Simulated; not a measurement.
# Te2Rb4O6, PBE: a self-consistent calculation at fixed positions

Program: an electronic-structure code (development build), plane waves with its own PAW datasets. The cell matches entry 7222622 of the Crystallography Open Database, at 1.048 times its volume per atom.

## Input

Lengths are in Å, energies in eV and positions fractional. Keys for the starting density, mixing and convergence are left out.

```yaml
crystal:
  lattice:
    - [0.0, 6.582464, 0.0]
    - [5.708866, -3.291232, 0.0]
    - [0.0, 0.0, -7.608435]
  atoms:
    - { symbol: Te, position: [0.34, 0.68, 0.648] }
    - { symbol: Te, position: [0.66, 0.32, 0.352] }
    - { symbol: Rb, position: [0.666, 0.332, 0.875] }
    - { symbol: Rb, position: [0.334, 0.668, 0.125] }
    - { symbol: O, position: [0.766, 0.532, 0.546] }
    - { symbol: O, position: [0.234, 0.468, 0.454] }
    - { symbol: Rb, position: [0.0, 0.0, 0.5] }
    - { symbol: Rb, position: [0.0, 0.0, 0.0] }
    - { symbol: O, position: [0.19, 0.81, 0.781] }
    - { symbol: O, position: [0.38, 0.19, 0.219] }
    - { symbol: O, position: [0.81, 0.19, 0.219] }
    - { symbol: O, position: [0.62, 0.81, 0.781] }
kpoints:
  mp_grid: { grid: [3, 3, 3], shift: [0.0, 0.5, 0.0] }
magnetization:
  spin_polarized: false
scf:
  occupations: { method: fermi_dirac }
  lower_state_search: "off"
hamiltonian:
  pseudopotentials: { kind: paw }
  xc: pbe
basis:
  ecutwfc: 420
```

## Result

- Free energy: -30430.3724 eV per cell, -2535.8644 eV per atom (its zero depends on the PAW datasets)
- Energy extrapolated to zero smearing: -30430.2533 eV per cell
- Valence electrons: 104
- k-points at the start of the run: 10
- Spin: not polarised

Electrons near each atom are the smooth valence density's integral over a sphere (radii in Å: Te 1.40, Rb 1.40, O 0.95). The spheres may overlap, only waves up to 11 Å⁻¹ are summed, and the values aren't ionic charges.

| Atom | Electrons |
|---|---|
| Te 1 | 14.70 |
| Te 2 | 14.70 |
| Rb 3 | 7.46 |
| Rb 4 | 7.46 |
| O 5 | 5.61 |
| O 6 | 5.61 |
| Rb 7 | 7.49 |
| Rb 8 | 7.50 |
| O 9 | 5.64 |
| O 10 | 5.64 |
| O 11 | 5.64 |
| O 12 | 5.64 |

Long-wave Fourier components of the smooth valence density, as its integral over the cell times exp(-iG·r), in electrons:

| h k l | d, Å | Re | Im |
|---|---|---|---|
| 0 0 1 | 7.608 | -13.1 | 0.00 |
| 0 1 0 | 5.709 | -6.89 | 0.00 |
| 1 0 0 | 5.703 | -10.3 | 0.00 |
| 1 -1 0 | 5.703 | -10.3 | 0.00 |
| 0 1 1 | 4.566 | -17.0 | 0.00 |
| 0 1 -1 | 4.566 | 44.5 | 0.00 |
| 1 0 1 | 4.563 | 9.74 | 0.00 |
| 1 0 -1 | 4.563 | -6.80 | 0.00 |
| 1 -1 1 | 4.563 | -6.80 | 0.00 |
| 1 -1 -1 | 4.563 | 9.74 | 0.00 |
| 0 0 2 | 3.804 | -5.85 | 0.00 |
| 1 1 0 | 3.295 | 36.4 | 0.00 |
| 1 -2 0 | 3.295 | 36.4 | 0.00 |
| 2 -1 0 | 3.291 | 30.8 | 0.00 |

This state isn't known to be the ground state.
